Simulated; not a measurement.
# Co10Dy2, r2SCAN: a self-consistent calculation at fixed positions

Program: an electronic-structure code (development build), plane waves with its own PAW datasets. The cell matches entry 1540135 of the Crystallography Open Database, at 1.023 times its volume per atom.

## Input

Lengths are in Å, energies in eV and positions fractional. Keys for the starting density, mixing and convergence are left out.

```yaml
crystal:
  lattice:
    - [4.95406306, 0.0, 0.0]
    - [-2.47703153, 4.29034357, 0.0]
    - [0.0, 0.0, 8.04178666]
  atoms:
    - { symbol: Co, position: [0.5, 0.0, 0.25], spin: 3.0 }
    - { symbol: Co, position: [0.5, 0.0, 0.75], spin: -3.0 }
    - { symbol: Co, position: [0.5, 0.5, 0.25], spin: 3.0 }
    - { symbol: Co, position: [0.5, 0.5, 0.75], spin: -3.0 }
    - { symbol: Co, position: [0.0, 0.5, 0.25], spin: 3.0 }
    - { symbol: Co, position: [0.0, 0.5, 0.75], spin: -3.0 }
    - { symbol: Dy, position: [0.0, 0.0, 0.0], spin: 5.0 }
    - { symbol: Dy, position: [0.0, 0.0, 0.5], spin: -5.0 }
    - { symbol: Co, position: [0.3333, 0.6667, 0.0], spin: 3.0 }
    - { symbol: Co, position: [0.3333, 0.6667, 0.5], spin: -3.0 }
    - { symbol: Co, position: [0.6666, 0.3333, 0.0], spin: 3.0 }
    - { symbol: Co, position: [0.6666, 0.3333, 0.5], spin: -3.0 }
kpoints:
  mp_grid: { grid: [4, 4, 3], shift: [0.0, 0.0, 0.0] }
magnetization:
  spin_polarized: true
scf:
  occupations: { method: methfessel_paxton, width: 0.0327 }
hamiltonian:
  pseudopotentials: { kind: paw }
  xc: r2scan
basis:
  ecutwfc: 500
```

## Result

- Free energy: -72552.6303 eV per cell, -6046.0525 eV per atom (its zero depends on the PAW datasets)
- Energy extrapolated to zero smearing: -72552.6306 eV per cell
- Valence electrons: 210
- k-points at the start of the run: 26 (the crystal's symmetry wasn't imposed)
- Spin: collinear

Electrons near each atom are the smooth valence density's integral over a sphere (radii in Å: Co 1.39, Dy 1.40). The spheres may overlap, only waves up to 11 Å⁻¹ are summed, and the values aren't ionic charges. The spin moments are the program's own, from other spheres that don't overlap.

| Atom | Electrons | Spin moment, μB |
|---|---|---|
| Co 1 | 16.82 | -1.88 |
| Co 2 | 16.82 | -1.88 |
| Co 3 | 16.81 | -1.90 |
| Co 4 | 16.81 | -1.91 |
| Co 5 | 16.82 | -1.90 |
| Co 6 | 16.81 | -1.89 |
| Dy 7 | 17.80 | 5.17 |
| Dy 8 | 17.80 | 5.17 |
| Co 9 | 16.82 | -1.88 |
| Co 10 | 16.82 | -1.88 |
| Co 11 | 16.82 | -1.88 |
| Co 12 | 16.82 | -1.88 |

Long-wave Fourier components of the smooth valence density, as its integral over the cell times exp(-iG·r), in electrons:

| h k l | d, Å | Re | Im |
|---|---|---|---|
| 1 0 0 | 4.290 | -27.2 | -0.01 |
| 1 -1 0 | 4.290 | -27.2 | -0.01 |
| 0 1 0 | 4.290 | -27.2 | 0.00 |
| 0 0 2 | 4.021 | 1.58 | 0.00 |
| 1 0 2 | 2.934 | 24.7 | -0.01 |
| 1 0 -2 | 2.934 | 24.7 | -0.01 |
| 1 -1 2 | 2.934 | 24.7 | -0.01 |
| 1 -1 -2 | 2.934 | 24.7 | -0.01 |
| 0 1 2 | 2.934 | 24.7 | 0.00 |
| 0 1 -2 | 2.934 | 24.6 | 0.00 |
| 2 -1 0 | 2.477 | 43.9 | 0.03 |
| 1 1 0 | 2.477 | 43.7 | 0.01 |
| 1 -2 0 | 2.477 | 43.8 | 0.01 |
| 2 0 0 | 2.145 | 58.7 | -0.01 |

This state isn't known to be the ground state. An open f shell has many self-consistent states, and a run often ends in a higher one.
